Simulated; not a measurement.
# Ag3BO3, r2SCAN: a self-consistent calculation at fixed positions

Program: an electronic-structure code (development build), plane waves with its own PAW datasets. The cell is strained, with displaced atoms. It was generated, and needn't be a real material.

## Input

Lengths are in Å, energies in eV and positions fractional. Keys for the starting density, mixing and convergence are left out.

```yaml
crystal:
  lattice:
    - [4.911535, 2.828454, 1.108551]
    - [-4.910601, 2.825723, 1.111364]
    - [-0.001898, -5.656451, 1.115707]
  atoms:
    - { symbol: Ag, position: [0.53074, 0.522332, 0.01501] }
    - { symbol: Ag, position: [0.983681, 0.494626, 0.491976] }
    - { symbol: Ag, position: [0.489934, 0.986868, 0.481758] }
    - { symbol: B, position: [0.996188, 0.997755, 0.993134] }
    - { symbol: O, position: [0.851842, 0.143592, 0.993713] }
    - { symbol: O, position: [0.004271, 0.865356, 0.145186] }
    - { symbol: O, position: [0.145057, 0.008977, 0.874095] }
kpoints:
  mp_grid: { grid: [6, 6, 6], shift: [0.5, 0.0, 0.0] }
magnetization:
  spin_polarized: false
scf:
  occupations: { method: gaussian, width: 0.0236 }
  lower_state_search: "off"
hamiltonian:
  pseudopotentials: { kind: paw }
  xc: r2scan
basis:
  ecutwfc: 500
```

## Result

- Free energy: -24672.7644 eV per cell, -3524.6806 eV per atom (its zero depends on the PAW datasets)
- Energy extrapolated to zero smearing: -24672.7644 eV per cell
- Valence electrons: 78
- k-points at the start of the run: 108
- Spin: not polarised

Electrons near each atom are the smooth valence density's integral over a sphere (radii in Å: Ag 1.40, B 1.15, O 0.95). The spheres may overlap, only waves up to 11 Å⁻¹ are summed, and the values aren't ionic charges.

| Atom | Electrons |
|---|---|
| Ag 1 | 18.13 |
| Ag 2 | 18.07 |
| Ag 3 | 18.11 |
| B 4 | 5.34 |
| O 5 | 5.84 |
| O 6 | 5.90 |
| O 7 | 5.93 |

Long-wave Fourier components of the smooth valence density, as its integral over the cell times exp(-iG·r), in electrons:

| h k l | d, Å | Re | Im |
|---|---|---|---|
| 1 -1 0 | 4.911 | -8.37 | -4.60 |
| 1 0 -1 | 4.902 | -7.81 | 2.90 |
| 0 1 -1 | 4.900 | -8.22 | -2.18 |
| 0 0 1 | 3.106 | -1.04 | -3.48 |
| 0 1 0 | 3.105 | -1.12 | 2.02 |
| 1 0 0 | 3.104 | -1.36 | 2.95 |
| 2 -1 -1 | 2.834 | -14.3 | 3.55 |
| 1 -2 1 | 2.833 | -14.5 | -1.35 |
| 1 1 -2 | 2.828 | -14.2 | -1.79 |
| 1 -1 -1 | 2.626 | 37.9 | -0.81 |
| 1 -1 1 | 2.624 | 36.9 | 0.46 |
| 1 1 -1 | 2.620 | 37.3 | -1.45 |
| 2 -2 0 | 2.455 | 28.2 | -9.63 |
| 2 0 -2 | 2.451 | 27.2 | 6.40 |

This state isn't known to be the ground state.
